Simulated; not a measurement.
# H2Mg4Pt5, PBEsol: a self-consistent calculation at fixed positions

Program: an electronic-structure code (development build), plane waves with its own PAW datasets. The cell is disordered. It was generated, and needn't be a real material.

## Input

Lengths are in Å, energies in eV and positions fractional. Keys for the starting density, mixing and convergence are left out.

```yaml
crystal:
  lattice:
    - [5.061182, 0.484698, 0.031005]
    - [0.810276, 5.961808, 1.207036]
    - [-0.333632, -0.202209, 5.02012]
  atoms:
    - { symbol: H, position: [0.636142, 0.551625, 0.601654] }
    - { symbol: H, position: [0.753239, 0.60873, 0.79337] }
    - { symbol: Mg, position: [0.283171, 0.028985, 0.683043] }
    - { symbol: Mg, position: [0.639437, 0.254063, 0.523897] }
    - { symbol: Mg, position: [0.10202, 0.120574, 0.149458] }
    - { symbol: Mg, position: [0.117071, 0.448432, 0.755304] }
    - { symbol: Pt, position: [0.601731, 0.381739, 0.988869] }
    - { symbol: Pt, position: [0.755774, 0.927412, 0.948127] }
    - { symbol: Pt, position: [0.913272, 0.852688, 0.493619] }
    - { symbol: Pt, position: [0.475127, 0.752708, 0.282547] }
    - { symbol: Pt, position: [0.966621, 0.53509, 0.217949] }
kpoints:
  mp_grid: { grid: [4, 3, 4], shift: [0.5, 0.0, 0.0] }
magnetization:
  spin_polarized: false
scf:
  occupations: { method: fermi_dirac }
  lower_state_search: "off"
hamiltonian:
  pseudopotentials: { kind: paw }
  xc: pbesol
basis:
  ecutwfc: 420
```

## Result

- Free energy: -69598.5893 eV per cell, -6327.1445 eV per atom (its zero depends on the PAW datasets)
- Energy extrapolated to zero smearing: -69598.5265 eV per cell
- Valence electrons: 132
- k-points at the start of the run: 24
- Spin: not polarised

Electrons near each atom are the smooth valence density's integral over a sphere (radii in Å: H 0.66, Mg 1.40, Pt 1.40). The spheres may overlap, only waves up to 11 Å⁻¹ are summed, and the values aren't ionic charges.

| Atom | Electrons |
|---|---|
| H 1 | 0.63 |
| H 2 | 0.61 |
| Mg 3 | 9.27 |
| Mg 4 | 9.38 |
| Mg 5 | 9.52 |
| Mg 6 | 9.43 |
| Pt 7 | 17.15 |
| Pt 8 | 17.29 |
| Pt 9 | 17.31 |
| Pt 10 | 17.10 |
| Pt 11 | 17.28 |

Long-wave Fourier components of the smooth valence density, as its integral over the cell times exp(-iG·r), in electrons:

| h k l | d, Å | Re | Im |
|---|---|---|---|
| 0 1 0 | 5.894 | 2.01 | 9.27 |
| 0 0 1 | 4.954 | 6.94 | -11.9 |
| 1 0 0 | 4.928 | 6.61 | 20.8 |
| 1 1 0 | 4.320 | -5.27 | 5.89 |
| 0 1 1 | 4.150 | 6.65 | -1.96 |
| 1 0 -1 | 3.685 | -8.59 | 10.7 |
| 0 1 -1 | 3.514 | -21.8 | -18.7 |
| 1 -1 0 | 3.404 | 4.91 | -4.64 |
| 1 0 1 | 3.330 | -2.49 | 4.74 |
| 1 1 1 | 3.313 | -18.1 | -4.00 |
| 1 1 -1 | 3.202 | 15.4 | -2.78 |
| 1 -1 -1 | 3.052 | -1.77 | 4.18 |
| 0 2 0 | 2.947 | 9.75 | 19.4 |
| 1 2 0 | 2.845 | 2.10 | -12.2 |

This state isn't known to be the ground state.
